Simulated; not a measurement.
# SrSb2O6N, r2SCAN: a self-consistent calculation at fixed positions

Program: an electronic-structure code (development build), plane waves with its own PAW datasets. The cell is a crystal's, with a point defect. It was generated, and needn't be a real material.

## Input

Lengths are in Å, energies in eV and positions fractional. Keys for the starting density, mixing and convergence are left out.

```yaml
crystal:
  lattice:
    - [2.603618, 4.53269, 0.012795]
    - [-2.719121, 4.599375, -0.066013]
    - [0.080206, -0.03127, 5.401397]
  atoms:
    - { symbol: Sr, position: [0.955598, 0.027427, 0.024051] }
    - { symbol: Sb, position: [0.387349, 0.265429, 0.517516] }
    - { symbol: Sb, position: [0.665084, 0.63625, 0.506012] }
    - { symbol: O, position: [0.391448, 0.628439, 0.304469] }
    - { symbol: O, position: [0.968428, 0.390435, 0.27251] }
    - { symbol: O, position: [0.641158, 0.96263, 0.279516] }
    - { symbol: O, position: [0.058005, 0.565627, 0.672245] }
    - { symbol: O, position: [0.601096, 0.412153, 0.702193] }
    - { symbol: O, position: [0.408492, 0.989971, 0.760153] }
    - { symbol: "N", position: [0.702365, 0.664523, 0.967592] }
kpoints:
  mp_grid: { grid: [4, 4, 4], shift: [0.5, 0.5, 0.5] }
magnetization:
  spin_polarized: false
scf:
  occupations: { method: fermi_dirac }
  lower_state_search: "off"
hamiltonian:
  pseudopotentials: { kind: paw }
  xc: r2scan
total_charge: 2
basis:
  ecutwfc: 500
```

## Result

- Free energy: -20357.6580 eV per cell, -2035.7658 eV per atom (its zero depends on the PAW datasets)
- Energy extrapolated to zero smearing: -20357.5947 eV per cell
- Valence electrons: 79
- k-points at the start of the run: 32
- Spin: not polarised

Electrons near each atom are the smooth valence density's integral over a sphere (radii in Å: Sr 1.40, Sb 1.40, O 0.95, N 1.02). The spheres may overlap, only waves up to 11 Å⁻¹ are summed, and the values aren't ionic charges.

| Atom | Electrons |
|---|---|
| Sr 1 | 7.99 |
| Sb 2 | 13.76 |
| Sb 3 | 14.36 |
| O 4 | 5.68 |
| O 5 | 5.63 |
| O 6 | 5.67 |
| O 7 | 5.68 |
| O 8 | 5.89 |
| O 9 | 5.62 |
| N 10 | 4.00 |

Long-wave Fourier components of the smooth valence density, as its integral over the cell times exp(-iG·r), in electrons:

| h k l | d, Å | Re | Im |
|---|---|---|---|
| 0 0 1 | 5.399 | -19.9 | 0.96 |
| 0 1 0 | 4.647 | -10.7 | 0.99 |
| 1 1 0 | 4.565 | -10.9 | -5.08 |
| 1 0 0 | 4.547 | -14.9 | 8.12 |
| 0 1 -1 | 3.578 | 13.7 | 5.45 |
| 1 0 1 | 3.512 | 19.5 | -1.37 |
| 1 1 -1 | 3.505 | 12.2 | -0.03 |
| 0 1 1 | 3.469 | 17.0 | 0.68 |
| 1 1 1 | 3.467 | 9.99 | -4.03 |
| 1 0 -1 | 3.445 | 13.1 | 6.40 |
| 0 0 2 | 2.700 | 1.36 | -2.42 |
| 1 2 0 | 2.670 | 9.28 | 6.92 |
| 1 -1 0 | 2.660 | 8.50 | -2.14 |
| 2 1 0 | 2.614 | 12.6 | 0.47 |

This state isn't known to be the ground state.
